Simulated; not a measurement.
# Sc3OsC4, PBE: a self-consistent calculation at fixed positions

Program: an electronic-structure code (development build), plane waves with its own PAW datasets. The cell is a slab in vacuum. It was generated, and needn't be a real material.

## Input

Lengths are in Å, energies in eV and positions fractional. Keys for the starting density, mixing and convergence are left out.

```yaml
crystal:
  lattice:
    - [3.362223, 0.0, 0.0]
    - [1.600049, 6.575733, 0.0]
    - [0.0, 0.0, 15.664286]
  atoms:
    - { symbol: Sc, position: [0.903574, 0.210591, 0.230798] }
    - { symbol: Sc, position: [0.126763, 0.761007, 0.151329] }
    - { symbol: Sc, position: [0.77105, 0.435714, 0.036988] }
    - { symbol: Os, position: [0.51873, 0.064117, 0.09254] }
    - { symbol: C, position: [0.261462, 0.474737, 0.23167] }
    - { symbol: C, position: [0.28823, 0.415405, 0.148888] }
    - { symbol: C, position: [0.567458, 0.910818, 0.225225] }
    - { symbol: C, position: [0.575455, 0.763138, 0.046711] }
kpoints:
  mp_grid: { grid: [6, 3, 1], shift: [0.0, 0.0, 0.0] }
magnetization:
  spin_polarized: false
scf:
  occupations: { method: fermi_dirac }
  lower_state_search: "off"
hamiltonian:
  pseudopotentials: { kind: paw }
  xc: pbe
basis:
  ecutwfc: 420
```

## Result

- Free energy: -18790.0411 eV per cell, -2348.7551 eV per atom (its zero depends on the PAW datasets)
- Energy extrapolated to zero smearing: -18789.9385 eV per cell
- Valence electrons: 65
- k-points at the start of the run: 10
- Spin: not polarised

Electrons near each atom are the smooth valence density's integral over a sphere (radii in Å: Sc 1.40, Os 1.40, C 1.06). The spheres may overlap, only waves up to 11 Å⁻¹ are summed, and the values aren't ionic charges.

| Atom | Electrons |
|---|---|
| Sc 1 | 9.56 |
| Sc 2 | 10.04 |
| Sc 3 | 9.62 |
| Os 4 | 14.72 |
| C 5 | 4.04 |
| C 6 | 4.18 |
| C 7 | 3.46 |
| C 8 | 3.58 |

Long-wave Fourier components of the smooth valence density, as its integral over the cell times exp(-iG·r), in electrons:

| h k l | d, Å | Re | Im |
|---|---|---|---|
| 0 0 1 | 15.664 | 38.1 | -42.5 |
| 0 0 2 | 7.832 | -3.38 | -37.3 |
| 0 1 0 | 6.576 | 4.09 | -5.45 |
| 0 1 1 | 6.063 | -2.45 | -5.99 |
| 0 1 -1 | 6.063 | 5.81 | 3.70 |
| 0 0 3 | 5.221 | -10.8 | -10.5 |
| 0 1 2 | 5.036 | -2.58 | -3.47 |
| 0 1 -2 | 5.036 | -3.49 | 8.24 |
| 0 1 3 | 4.089 | -2.63 | -7.14 |
| 0 1 -3 | 4.089 | -9.78 | 0.49 |
| 0 0 4 | 3.916 | 1.29 | -4.32 |
| 0 1 4 | 3.365 | -11.2 | -8.87 |
| 0 1 -4 | 3.365 | -3.98 | -5.97 |
| 0 2 0 | 3.288 | 1.02 | 1.12 |

This state isn't known to be the ground state.
